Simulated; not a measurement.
# Sn4Ce2Li2, PBE: a self-consistent calculation at fixed positions

Program: an electronic-structure code (development build), plane waves with its own PAW datasets. The cell matches entry 1525059 of the Crystallography Open Database, at 1.022 times its volume per atom.

## Input

Lengths are in Å, energies in eV and positions fractional. Keys for the starting density, mixing and convergence are left out.

```yaml
crystal:
  lattice:
    - [4.477661, 0.0, 0.0]
    - [2.23883, -9.100379, 0.0]
    - [0.0, 0.0, -4.557241]
  atoms:
    - { symbol: Sn, position: [0.459, 0.082, 0.75] }
    - { symbol: Sn, position: [0.541, 0.918, 0.25] }
    - { symbol: Ce, position: [0.099, 0.802, 0.75] }
    - { symbol: Ce, position: [0.901, 0.198, 0.25] }
    - { symbol: Sn, position: [0.754, 0.492, 0.75] }
    - { symbol: Sn, position: [0.246, 0.508, 0.25] }
    - { symbol: Li, position: [0.316, 0.368, 0.75] }
    - { symbol: Li, position: [0.684, 0.632, 0.25] }
kpoints:
  mp_grid: { grid: [4, 2, 4], shift: [0.5, 0.5, 0.5] }
magnetization:
  spin_polarized: false
scf:
  occupations: { method: fermi_dirac, width: 0.087 }
  lower_state_search: "off"
hamiltonian:
  pseudopotentials: { kind: paw }
  xc: pbe
basis:
  ecutwfc: 420
```

## Result

- Free energy: -37661.0909 eV per cell, -4707.6364 eV per atom (its zero depends on the PAW datasets)
- Energy extrapolated to zero smearing: -37660.8761 eV per cell
- Valence electrons: 86
- k-points at the start of the run: 8
- Spin: not polarised

Electrons near each atom are the smooth valence density's integral over a sphere (radii in Å: Sn 1.40, Ce 1.40, Li 1.40). The spheres may overlap, only waves up to 11 Å⁻¹ are summed, and the values aren't ionic charges.

| Atom | Electrons |
|---|---|
| Sn 1 | 12.46 |
| Sn 2 | 12.46 |
| Ce 3 | 9.28 |
| Ce 4 | 9.28 |
| Sn 5 | 12.37 |
| Sn 6 | 12.37 |
| Li 7 | 3.22 |
| Li 8 | 3.22 |

Long-wave Fourier components of the smooth valence density, as its integral over the cell times exp(-iG·r), in electrons:

| h k l | d, Å | Re | Im |
|---|---|---|---|
| 0 1 0 | 9.100 | -0.30 | 0.00 |
| 0 2 0 | 4.550 | 20.0 | 0.00 |
| 1 0 0 | 4.348 | -9.81 | 0.00 |
| 1 1 0 | 4.348 | -9.80 | 0.00 |
| 0 1 1 | 4.075 | 1.46 | 0.00 |
| 0 1 -1 | 4.075 | -1.46 | 0.00 |
| 1 2 0 | 3.603 | -14.3 | 0.00 |
| 1 -1 0 | 3.603 | -14.3 | 0.00 |
| 0 2 1 | 3.220 | 3.11 | 0.00 |
| 0 2 -1 | 3.220 | -3.11 | 0.00 |
| 1 0 1 | 3.146 | -3.49 | 0.00 |
| 1 0 -1 | 3.146 | 3.49 | 0.00 |
| 1 1 1 | 3.146 | 3.49 | 0.00 |
| 1 1 -1 | 3.146 | -3.49 | 0.00 |

This state isn't known to be the ground state.
